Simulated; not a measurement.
# PbC2O2, a composed functional: a self-consistent calculation at fixed positions

Program: an electronic-structure code (development build), plane waves with its own PAW datasets. The system is an isolated atom, molecule or cluster in a periodic box.

## Input

Lengths are in Å, energies in eV and positions fractional. Keys for the starting density, mixing and convergence are left out.

```yaml
crystal:
  lattice:
    - [12.882202, 0.0, 0.0]
    - [0.0, 9.873683, 0.0]
    - [0.0, 0.0, 9.094695]
  atoms:
    - { symbol: Pb, position: [0.548694492, 0.614678712, 0.581674781] }
    - { symbol: C, position: [0.652043059, 0.462268416, 0.470421833] }
    - { symbol: O, position: [0.704666923, 0.385321288, 0.418325219] }
    - { symbol: C, position: [0.38205127, 0.592579649, 0.522034277] }
    - { symbol: O, position: [0.295333077, 0.571689125, 0.480693901] }
kpoints:
  mp_grid: { grid: [1, 1, 1], shift: [0.0, 0.0, 0.0] }
magnetization:
  spin_polarized: false
scf:
  occupations: { method: fermi_dirac }
  lower_state_search: "off"
hamiltonian:
  pseudopotentials: { kind: paw }
  xc:
    exchange: { pbe: { weight: 1.0, kappa: 1.01, mu: 0.2359 } }
    correlation: lyp
basis:
  ecutwfc: 420
```

## Result

- Free energy: -13566.0822 eV per cell, -2713.2164 eV per atom (its zero depends on the PAW datasets)
- Energy extrapolated to zero smearing: -13566.0512 eV per cell
- Valence electrons: 34
- k-points at the start of the run: 1
- Spin: not polarised

Electrons near each atom are the smooth valence density's integral over a sphere (radii in Å: Pb 1.40, C 1.06, O 0.95). The spheres may overlap, only waves up to 11 Å⁻¹ are summed, and the values aren't ionic charges.

| Atom | Electrons |
|---|---|
| Pb 1 | 12.08 |
| C 2 | 4.92 |
| O 3 | 6.00 |
| C 4 | 4.54 |
| O 5 | 5.86 |

Long-wave Fourier components of the smooth valence density, as its integral over the cell times exp(-iG·r), in electrons:

| h k l | d, Å | Re | Im |
|---|---|---|---|
| 1 0 0 | 12.882 | -21.1 | 4.53 |
| 0 1 0 | 9.874 | -26.2 | 8.46 |
| 0 0 1 | 9.095 | -29.3 | 2.55 |
| 1 1 0 | 7.837 | 21.4 | -11.3 |
| 1 -1 0 | 7.837 | 10.3 | 5.75 |
| 1 0 1 | 7.430 | 18.9 | -7.83 |
| 1 0 -1 | 7.430 | 16.8 | 1.81 |
| 0 1 1 | 6.689 | 17.0 | -8.83 |
| 0 1 -1 | 6.689 | 28.4 | -5.65 |
| 2 0 0 | 6.441 | -0.50 | -6.73 |
| 1 1 1 | 5.937 | -15.3 | 9.05 |
| 1 1 -1 | 5.937 | -22.0 | 8.50 |
| 1 -1 1 | 5.937 | -13.3 | 1.06 |
| 1 -1 -1 | 5.937 | -3.27 | -11.9 |

This state isn't known to be the ground state.
